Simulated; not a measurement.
# P2I6, PBE: a self-consistent calculation at fixed positions

Program: an electronic-structure code (development build), plane waves with its own PAW datasets. The cell is a known structure type with other elements put in, then strained and with its atoms displaced. It was generated, and needn't be a real material.

## Input

Lengths are in Å, energies in eV and positions fractional. Keys for the starting density, mixing and convergence are left out.

```yaml
crystal:
  lattice:
    - [3.559261, 6.164325, -0.004866]
    - [-3.575112, 6.173476, 0.025928]
    - [-0.025243, -4.100546, 7.042322]
  atoms:
    - { symbol: P, position: [0.256892, 0.152862, 0.56257] }
    - { symbol: P, position: [0.804771, 0.806637, 0.383024] }
    - { symbol: I, position: [0.491002, 0.047023, 0.233195] }
    - { symbol: I, position: [0.759626, 0.40055, 0.238903] }
    - { symbol: I, position: [0.080917, 0.732931, 0.244853] }
    - { symbol: I, position: [0.482063, 0.936292, 0.729084] }
    - { symbol: I, position: [0.228922, 0.569039, 0.756655] }
    - { symbol: I, position: [0.926978, 0.240914, 0.763953] }
kpoints:
  mp_grid: { grid: [3, 3, 3], shift: [0.5, 0.0, 0.0] }
magnetization:
  spin_polarized: false
scf:
  occupations: { method: gaussian, width: 0.2854 }
  lower_state_search: "off"
hamiltonian:
  pseudopotentials: { kind: paw }
  xc: pbe
basis:
  ecutwfc: 420
```

## Result

- Free energy: -46586.3375 eV per cell, -5823.2922 eV per atom (its zero depends on the PAW datasets)
- Energy extrapolated to zero smearing: -46586.3345 eV per cell
- Valence electrons: 112
- k-points at the start of the run: 14
- Spin: not polarised

Electrons near each atom are the smooth valence density's integral over a sphere (radii in Å: P 1.39, I 1.40). The spheres may overlap, only waves up to 11 Å⁻¹ are summed, and the values aren't ionic charges.

| Atom | Electrons |
|---|---|
| P 1 | 4.64 |
| P 2 | 4.54 |
| I 3 | 15.20 |
| I 4 | 15.03 |
| I 5 | 15.11 |
| I 6 | 15.37 |
| I 7 | 15.04 |
| I 8 | 15.01 |

Long-wave Fourier components of the smooth valence density, as its integral over the cell times exp(-iG·r), in electrons:

| h k l | d, Å | Re | Im |
|---|---|---|---|
| 0 0 1 | 7.049 | -3.66 | -1.14 |
| 0 1 0 | 5.949 | 4.75 | -0.76 |
| 1 1 -1 | 5.917 | -5.93 | 0.13 |
| 1 0 0 | 5.913 | 0.93 | -3.09 |
| 1 0 -1 | 5.342 | -18.0 | 0.94 |
| 1 1 0 | 5.336 | -7.11 | -1.03 |
| 0 1 -1 | 5.316 | -12.0 | -2.39 |
| 0 1 1 | 4.037 | 2.85 | -1.58 |
| 1 1 -2 | 4.008 | 2.71 | -4.98 |
| 1 0 1 | 4.003 | 17.7 | 2.02 |
| 1 -1 0 | 3.567 | -42.3 | -0.10 |
| 1 2 -1 | 3.567 | -35.1 | -6.36 |
| 2 1 -1 | 3.559 | -5.94 | -2.59 |
| 0 0 2 | 3.525 | -65.6 | -4.10 |

This state isn't known to be the ground state.
